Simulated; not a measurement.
# Fe2Ga4Ag2, PBEsol: a self-consistent calculation at fixed positions

Program: an electronic-structure code (development build), plane waves with its own PAW datasets. The cell is a known structure type with other elements put in, at an estimated volume. It was generated, and needn't be a real material.

## Input

Lengths are in Å, energies in eV and positions fractional. Keys for the starting density, mixing and convergence are left out.

```yaml
crystal:
  lattice:
    - [1.715204, 2.970818, 0.0]
    - [-1.715204, 2.970818, 0.0]
    - [0.0, 0.0, 13.99141]
  atoms:
    - { symbol: Fe, position: [0.0, 0.0, 0.0] }
    - { symbol: Fe, position: [0.0, 0.0, 0.5] }
    - { symbol: Ga, position: [0.3333, 0.3334, 0.0833] }
    - { symbol: Ga, position: [0.6666, 0.6667, 0.5833] }
    - { symbol: Ga, position: [0.3333, 0.3334, 0.4167] }
    - { symbol: Ga, position: [0.6667, 0.6667, 0.9167] }
    - { symbol: Ag, position: [0.3333, 0.3334, 0.25] }
    - { symbol: Ag, position: [0.6666, 0.6667, 0.75] }
kpoints:
  mp_grid: { grid: [6, 6, 2], shift: [0.0, 0.0, 0.5] }
magnetization:
  spin_polarized: false
scf:
  occupations: { method: fermi_dirac, width: 0.0123 }
  lower_state_search: "off"
hamiltonian:
  pseudopotentials: { kind: paw }
  xc: pbesol
basis:
  ecutwfc: 420
```

## Result

- Free energy: -38909.4723 eV per cell, -4863.6840 eV per atom (its zero depends on the PAW datasets)
- Energy extrapolated to zero smearing: -38909.4684 eV per cell
- Valence electrons: 122
- k-points at the start of the run: 36
- Spin: not polarised

Electrons near each atom are the smooth valence density's integral over a sphere (radii in Å: Fe 1.40, Ga 1.40, Ag 1.40). The spheres may overlap, only waves up to 11 Å⁻¹ are summed, and the values aren't ionic charges.

| Atom | Electrons |
|---|---|
| Fe 1 | 16.15 |
| Fe 2 | 16.15 |
| Ga 3 | 12.41 |
| Ga 4 | 12.41 |
| Ga 5 | 12.41 |
| Ga 6 | 12.41 |
| Ag 7 | 18.06 |
| Ag 8 | 18.06 |

Long-wave Fourier components of the smooth valence density, as its integral over the cell times exp(-iG·r), in electrons:

| h k l | d, Å | Re | Im |
|---|---|---|---|
| 0 0 2 | 6.996 | 18.9 | 0.00 |
| 0 0 4 | 3.498 | 33.1 | 0.00 |
| 0 1 0 | 2.971 | -7.60 | 0.01 |
| 1 0 0 | 2.971 | -7.60 | -0.01 |
| 1 1 0 | 2.971 | -7.59 | 0.00 |
| 0 1 1 | 2.906 | -36.7 | 0.01 |
| 0 1 -1 | 2.906 | 36.7 | -0.01 |
| 1 0 1 | 2.906 | -36.7 | -0.01 |
| 1 0 -1 | 2.906 | 36.7 | 0.01 |
| 1 1 1 | 2.906 | 36.7 | 0.00 |
| 1 1 -1 | 2.906 | -36.7 | 0.00 |
| 0 1 2 | 2.735 | 24.8 | 0.00 |
| 0 1 -2 | 2.735 | 24.8 | 0.00 |
| 1 0 2 | 2.735 | 24.8 | 0.01 |

This state isn't known to be the ground state.
